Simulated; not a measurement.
# Al2In2I3, PBE: a self-consistent calculation at fixed positions

Program: an electronic-structure code (development build), plane waves with its own PAW datasets. The cell is a known structure type with other elements put in, then strained and with its atoms displaced. It was generated, and needn't be a real material.

## Input

Lengths are in Å, energies in eV and positions fractional. Keys for the starting density, mixing and convergence are left out.

```yaml
crystal:
  lattice:
    - [0.016952, 0.004933, 5.440482]
    - [4.775743, 0.058398, 0.014891]
    - [2.510544, 10.714086, -2.703065]
  atoms:
    - { symbol: Al, position: [0.473368, 0.077237, 0.88107] }
    - { symbol: Al, position: [0.579191, 0.924531, 0.121635] }
    - { symbol: In, position: [0.370097, 0.656764, 0.732897] }
    - { symbol: In, position: [0.613185, 0.364475, 0.286178] }
    - { symbol: I, position: [0.969915, 0.465819, 0.001597] }
    - { symbol: I, position: [0.160759, 0.804647, 0.348179] }
    - { symbol: I, position: [0.848846, 0.214083, 0.645711] }
kpoints:
  mp_grid: { grid: [4, 4, 2], shift: [0.0, 0.5, 0.5] }
magnetization:
  spin_polarized: false
scf:
  occupations: { method: fermi_dirac }
  lower_state_search: "off"
hamiltonian:
  pseudopotentials: { kind: paw }
  xc: pbe
basis:
  ecutwfc: 420
```

## Result

- Free energy: -34809.3061 eV per cell, -4972.7580 eV per atom (its zero depends on the PAW datasets)
- Energy extrapolated to zero smearing: -34809.2526 eV per cell
- Valence electrons: 83
- k-points at the start of the run: 16
- Spin: not polarised

Electrons near each atom are the smooth valence density's integral over a sphere (radii in Å: Al 1.40, In 1.40, I 1.40). The spheres may overlap, only waves up to 11 Å⁻¹ are summed, and the values aren't ionic charges.

| Atom | Electrons |
|---|---|
| Al 1 | 1.76 |
| Al 2 | 1.72 |
| In 3 | 11.26 |
| In 4 | 11.23 |
| I 5 | 15.01 |
| I 6 | 15.02 |
| I 7 | 15.01 |

Long-wave Fourier components of the smooth valence density, as its integral over the cell times exp(-iG·r), in electrons:

| h k l | d, Å | Re | Im |
|---|---|---|---|
| 0 0 1 | 10.685 | -3.39 | -0.31 |
| 0 0 2 | 5.343 | -13.8 | 1.78 |
| 1 0 0 | 5.274 | 11.4 | 1.90 |
| 1 0 -1 | 5.270 | 8.62 | 1.49 |
| 0 1 1 | 4.684 | -7.61 | -1.70 |
| 0 1 0 | 4.636 | -15.1 | -2.52 |
| 1 0 1 | 4.327 | 1.02 | 2.66 |
| 1 0 -2 | 4.320 | 4.11 | 7.55 |
| 0 1 2 | 4.012 | -21.0 | -4.76 |
| 0 1 -1 | 3.922 | -18.3 | -1.04 |
| 1 1 0 | 3.600 | 26.7 | -6.55 |
| 1 -1 -1 | 3.578 | 26.7 | 3.66 |
| 0 0 3 | 3.562 | 40.3 | -0.51 |
| 1 1 1 | 3.432 | -19.0 | -3.65 |

This state isn't known to be the ground state.
